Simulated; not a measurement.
# Se4Mo2, r2SCANh: a self-consistent calculation at fixed positions

Program: an electronic-structure code (development build), plane waves with its own PAW datasets. The cell is strained, with displaced atoms. It was generated, and needn't be a real material.

## Input

Lengths are in Å, energies in eV and positions fractional. Keys for the starting density, mixing and convergence are left out.

```yaml
crystal:
  lattice:
    - [1.584593, 2.794, 0.01167]
    - [-1.617131, 2.812785, 0.014029]
    - [-0.009254, 0.058213, 12.668067]
  atoms:
    - { symbol: Se, position: [0.357244, 0.318568, 0.634752] }
    - { symbol: Se, position: [0.700439, 0.735534, 0.126906] }
    - { symbol: Se, position: [0.28565, 0.360047, 0.881615] }
    - { symbol: Se, position: [0.646475, 0.645972, 0.381299] }
    - { symbol: Mo, position: [0.294496, 0.367991, 0.239666] }
    - { symbol: Mo, position: [0.614239, 0.690068, 0.752042] }
kpoints:
  mp_grid: { grid: [5, 4, 1], shift: [0, 0, 0] }
magnetization:
  spin_polarized: false
scf:
  occupations: { method: fermi_dirac }
hamiltonian:
  pseudopotentials: { kind: paw }
  xc: r2scanh
basis:
  ecutwfc: 500
```

## Result

The hybrid ran on the mesh above. Its free energy and density were then corrected to a 6×6×2 mesh, by adding the change that an r2SCAN run showed between the two meshes.

- Free energy: -31847.8343 eV per cell, -5307.9724 eV per atom (its zero depends on the PAW datasets)
- Valence electrons: 92
- k-points at the start of the run: 11
- Spin: not polarised

Electrons near each atom are the smooth valence density's integral over a sphere (radii in Å: Se 1.40, Mo 1.40). The spheres may overlap, only waves up to 11 Å⁻¹ are summed, and the values aren't ionic charges.

| Atom | Electrons |
|---|---|
| Se 1 | 15.55 |
| Se 2 | 15.70 |
| Se 3 | 15.30 |
| Se 4 | 15.14 |
| Mo 5 | 13.18 |
| Mo 6 | 13.16 |

Long-wave Fourier components of the smooth valence density, as the integral over the cell of the density times exp(-iG·r), in electrons:

| h k l | d, Å | Re | Im |
|---|---|---|---|
| 0 0 1 | 12.668 | 1.63 | 0.53 |
| 0 0 2 | 6.334 | -23.7 | -1.23 |
| 0 0 3 | 4.223 | -1.09 | -1.63 |
| 0 0 4 | 3.167 | -28.3 | 8.55 |
| 1 1 0 | 2.803 | -29.6 | 2.81 |
| 0 1 0 | 2.794 | -25.7 | 2.53 |
| 1 0 0 | 2.766 | -25.5 | -2.24 |
| 1 1 1 | 2.742 | -15.8 | 6.86 |
| 0 1 1 | 2.732 | 15.1 | 0.69 |
| 1 1 -1 | 2.732 | 3.00 | 2.43 |
| 0 1 -1 | 2.725 | -11.9 | 1.91 |
| 1 0 1 | 2.704 | 18.6 | -4.73 |
| 1 0 -1 | 2.701 | -9.26 | 1.63 |
| 1 1 2 | 2.572 | 12.9 | 4.83 |

This state isn't known to be the ground state.
